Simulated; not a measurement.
# Nb2Nd2O8Cl, PBE: a self-consistent calculation at fixed positions

Program: an electronic-structure code (development build), plane waves with its own PAW datasets. The cell is a crystal's, with a point defect. It was generated, and needn't be a real material.

## Input

Lengths are in Å, energies in eV and positions fractional. Keys for the starting density, mixing and convergence are left out.

```yaml
crystal:
  lattice:
    - [0.442085, 5.521318, -0.082657]
    - [5.743151, 0.015069, -0.032928]
    - [2.684489, -2.664953, -5.755652]
  atoms:
    - { symbol: Nb, position: [0.882039, 0.415389, 0.681375] }
    - { symbol: Nb, position: [0.160194, 0.580735, 0.297827] }
    - { symbol: Nd, position: [0.374119, 0.896275, 0.76482] }
    - { symbol: Nd, position: [0.608289, 0.098689, 0.24872] }
    - { symbol: O, position: [0.170545, 0.155732, 0.900285] }
    - { symbol: O, position: [0.707966, 0.453527, 0.911264] }
    - { symbol: O, position: [0.836509, 0.834128, 0.080374] }
    - { symbol: O, position: [0.314489, 0.55406, 0.093301] }
    - { symbol: O, position: [0.038572, 0.708854, 0.594163] }
    - { symbol: O, position: [0.551604, 0.239331, 0.567405] }
    - { symbol: O, position: [0.022444, 0.282246, 0.416663] }
    - { symbol: O, position: [0.425855, 0.776187, 0.439019] }
    - { symbol: Cl, position: [0.872873, 0.940458, 0.849769] }
kpoints:
  mp_grid: { grid: [4, 4, 3], shift: [0.5, 0.5, 0.5] }
magnetization:
  spin_polarized: false
scf:
  occupations: { method: fermi_dirac, width: 0.0108 }
  lower_state_search: "off"
hamiltonian:
  pseudopotentials: { kind: paw }
  xc: pbe
total_charge: 2
basis:
  ecutwfc: 420
```

## Result

- Free energy: -29409.7973 eV per cell, -2262.2921 eV per atom (its zero depends on the PAW datasets)
- Energy extrapolated to zero smearing: -29409.7812 eV per cell
- Valence electrons: 107
- k-points at the start of the run: 24
- Spin: not polarised

Electrons near each atom are the smooth valence density's integral over a sphere (radii in Å: Nb 1.40, Nd 1.40, O 0.95, Cl 1.28). The spheres may overlap, only waves up to 11 Å⁻¹ are summed, and the values aren't ionic charges.

| Atom | Electrons |
|---|---|
| Nb 1 | 11.60 |
| Nb 2 | 11.66 |
| Nd 3 | 11.33 |
| Nd 4 | 11.20 |
| O 5 | 5.75 |
| O 6 | 5.45 |
| O 7 | 5.93 |
| O 8 | 5.61 |
| O 9 | 5.62 |
| O 10 | 5.59 |
| O 11 | 5.62 |
| O 12 | 5.56 |
| Cl 13 | 7.02 |

Long-wave Fourier components of the smooth valence density, as its integral over the cell times exp(-iG·r), in electrons:

| h k l | d, Å | Re | Im |
|---|---|---|---|
| 0 0 1 | 5.778 | -3.98 | 5.17 |
| 0 1 1 | 5.148 | 7.46 | 7.51 |
| 0 1 0 | 5.110 | -1.69 | 2.17 |
| 1 0 0 | 5.038 | 3.44 | -1.49 |
| 1 0 -1 | 4.923 | 3.94 | -1.60 |
| 1 1 0 | 4.146 | -2.24 | 3.92 |
| 1 -1 -1 | 3.819 | 2.66 | -2.62 |
| 1 1 1 | 3.416 | 27.3 | 2.47 |
| 1 1 -1 | 3.324 | -22.7 | 1.08 |
| 0 1 2 | 3.209 | -0.71 | 6.05 |
| 1 -1 0 | 3.207 | -21.4 | 2.45 |
| 1 0 1 | 3.204 | -5.17 | 7.56 |
| 0 1 -1 | 3.182 | 2.47 | -0.87 |
| 1 -1 -2 | 3.165 | 30.8 | -6.65 |

This state isn't known to be the ground state.
